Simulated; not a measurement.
# Sr4Pd4Zn2, r2SCANh: a self-consistent calculation at fixed positions

Program: an electronic-structure code (development build), plane waves with its own PAW datasets. The cell is a known structure type with other elements put in, at an estimated volume. It was generated, and needn't be a real material.

## Input

Lengths are in Å, energies in eV and positions fractional. Keys for the starting density, mixing and convergence are left out.

```yaml
crystal:
  lattice:
    - [0.0, 5.910601, 0.0]
    - [5.135416, -2.955301, 0.0]
    - [1.923869, 0.0, -7.904016]
  atoms:
    - { symbol: Sr, position: [0.49104, 0.70288, 0.64786] }
    - { symbol: Sr, position: [0.78816, 0.29712, 0.85214] }
    - { symbol: Sr, position: [0.50896, 0.29712, 0.35214] }
    - { symbol: Sr, position: [0.21184, 0.70288, 0.14786] }
    - { symbol: Pd, position: [0.2688, 0.26626, 0.99699] }
    - { symbol: Pd, position: [0.00254, 0.73374, 0.50301] }
    - { symbol: Pd, position: [0.7312, 0.73374, 0.00301] }
    - { symbol: Pd, position: [0.99746, 0.26626, 0.49699] }
    - { symbol: Zn, position: [0.1345, 0.0, 0.75] }
    - { symbol: Zn, position: [0.8655, 0.0, 0.25] }
kpoints:
  mp_grid: { grid: [2, 2, 2], shift: [0, 0, 0] }
magnetization:
  spin_polarized: false
scf:
  occupations: { method: fermi_dirac, width: 0.0663 }
hamiltonian:
  pseudopotentials: { kind: paw }
  xc: r2scanh
basis:
  ecutwfc: 500
```

## Result

The hybrid ran on the mesh above. Its free energy and density were then corrected to a 4×4×3 mesh, by adding the change that an r2SCAN run showed between the two meshes.

- Free energy: -48817.4243 eV per cell, -4881.7424 eV per atom (its zero depends on the PAW datasets)
- Valence electrons: 136
- k-points at the start of the run: 6
- Spin: not polarised

Electrons near each atom are the smooth valence density's integral over a sphere (radii in Å: Sr 1.40, Pd 1.40, Zn 1.40). The spheres may overlap, only waves up to 11 Å⁻¹ are summed, and the values aren't ionic charges.

| Atom | Electrons |
|---|---|
| Sr 1 | 8.04 |
| Sr 2 | 8.04 |
| Sr 3 | 8.04 |
| Sr 4 | 8.04 |
| Pd 5 | 17.34 |
| Pd 6 | 17.34 |
| Pd 7 | 17.34 |
| Pd 8 | 17.34 |
| Zn 9 | 11.20 |
| Zn 10 | 11.20 |

Long-wave Fourier components of the smooth valence density, as its integral over the cell times exp(-iG·r), in electrons:

| h k l | d, Å | Re | Im |
|---|---|---|---|
| 1 0 0 | 5.085 | 30.2 | 0.00 |
| 1 -1 0 | 5.085 | 30.2 | 0.00 |
| 0 1 0 | 4.990 | 6.16 | 0.00 |
| 1 0 1 | 4.533 | -17.5 | 0.00 |
| 1 -1 -1 | 4.533 | 17.5 | 0.00 |
| 1 0 -1 | 4.060 | -28.7 | 0.00 |
| 1 -1 1 | 4.060 | 28.7 | 0.00 |
| 0 0 2 | 3.952 | 29.8 | 0.00 |
| 0 1 2 | 3.531 | 0.19 | 0.00 |
| 1 0 2 | 3.321 | 3.36 | 0.00 |
| 1 -1 -2 | 3.321 | 3.36 | 0.00 |
| 2 -1 0 | 2.955 | -11.6 | 0.00 |
| 1 0 -2 | 2.953 | 19.3 | 0.00 |
| 1 -1 2 | 2.953 | 19.3 | 0.00 |

This state isn't known to be the ground state.
